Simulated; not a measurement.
# CuPdSe2, ωPBEh: a self-consistent calculation at fixed positions

Program: an electronic-structure code (development build), plane waves with its own PAW datasets. The cell is a known structure type with other elements put in, at an estimated volume. It was generated, and needn't be a real material.

## Input

Lengths are in Å, energies in eV and positions fractional. Keys for the starting density, mixing and convergence are left out.

```yaml
crystal:
  lattice:
    - [0.849391, -3.445111, 0.0]
    - [0.849391, -1.617843, -3.041609]
    - [6.561966, 3.445111, 0.0]
  atoms:
    - { symbol: Cu, position: [0.0, 0.0, 0.0], spin: 1.0 }
    - { symbol: Pd, position: [0.0, 0.5, 0.5], spin: 1.0 }
    - { symbol: Se, position: [0.222, 0.889, 0.333], spin: 0.0 }
    - { symbol: Se, position: [0.778, 0.111, 0.667], spin: 0.0 }
kpoints:
  mp_grid: { grid: [4, 4, 2], shift: [0, 0, 0] }
magnetization:
  spin_polarized: true
scf:
  occupations: { method: fermi_dirac, width: 0.0329 }
hamiltonian:
  pseudopotentials: { kind: paw }
  xc: wpbeh
basis:
  ecutwfc: 420
```

## Result

The hybrid ran on the mesh above. Its free energy and density were then corrected to a 6×6×3 mesh, by adding the change that a PBE run showed between the two meshes.

- Free energy: -24537.3093 eV per cell, -6134.3273 eV per atom (its zero depends on the PAW datasets)
- Valence electrons: 69
- k-points at the start of the run: 14
- Spin: collinear, with every site's spin moment under 0.01 μB

Electrons near each atom are the smooth valence density's integral over a sphere (radii in Å: Cu 1.40, Pd 1.40, Se 1.40). The spheres may overlap, only waves up to 11 Å⁻¹ are summed, and the values aren't ionic charges.

| Atom | Electrons |
|---|---|
| Cu 1 | 18.34 |
| Pd 2 | 17.99 |
| Se 3 | 15.41 |
| Se 4 | 15.41 |

Long-wave Fourier components of the smooth valence density, as its integral over the cell times exp(-iG·r), in electrons:

| h k l | d, Å | Re | Im |
|---|---|---|---|
| 0 0 1 | 7.123 | -13.2 | 0.00 |
| 0 0 2 | 3.561 | 16.6 | 0.00 |
| 0 1 0 | 3.042 | 19.7 | 0.00 |
| 1 0 -1 | 3.042 | 19.7 | 0.00 |
| 1 1 0 | 3.042 | 19.7 | 0.00 |
| 1 1 -1 | 2.953 | 29.8 | 0.00 |
| 0 1 1 | 2.953 | 29.8 | 0.00 |
| 1 0 0 | 2.953 | 29.8 | 0.00 |
| 0 1 -1 | 2.664 | 5.50 | 0.00 |
| 1 0 -2 | 2.664 | 5.50 | 0.00 |
| 1 1 1 | 2.664 | 5.50 | 0.00 |
| 0 1 2 | 2.495 | -14.4 | 0.00 |
| 1 0 1 | 2.495 | -14.4 | 0.00 |
| 1 1 -2 | 2.495 | -14.4 | 0.00 |

This state isn't known to be the ground state.
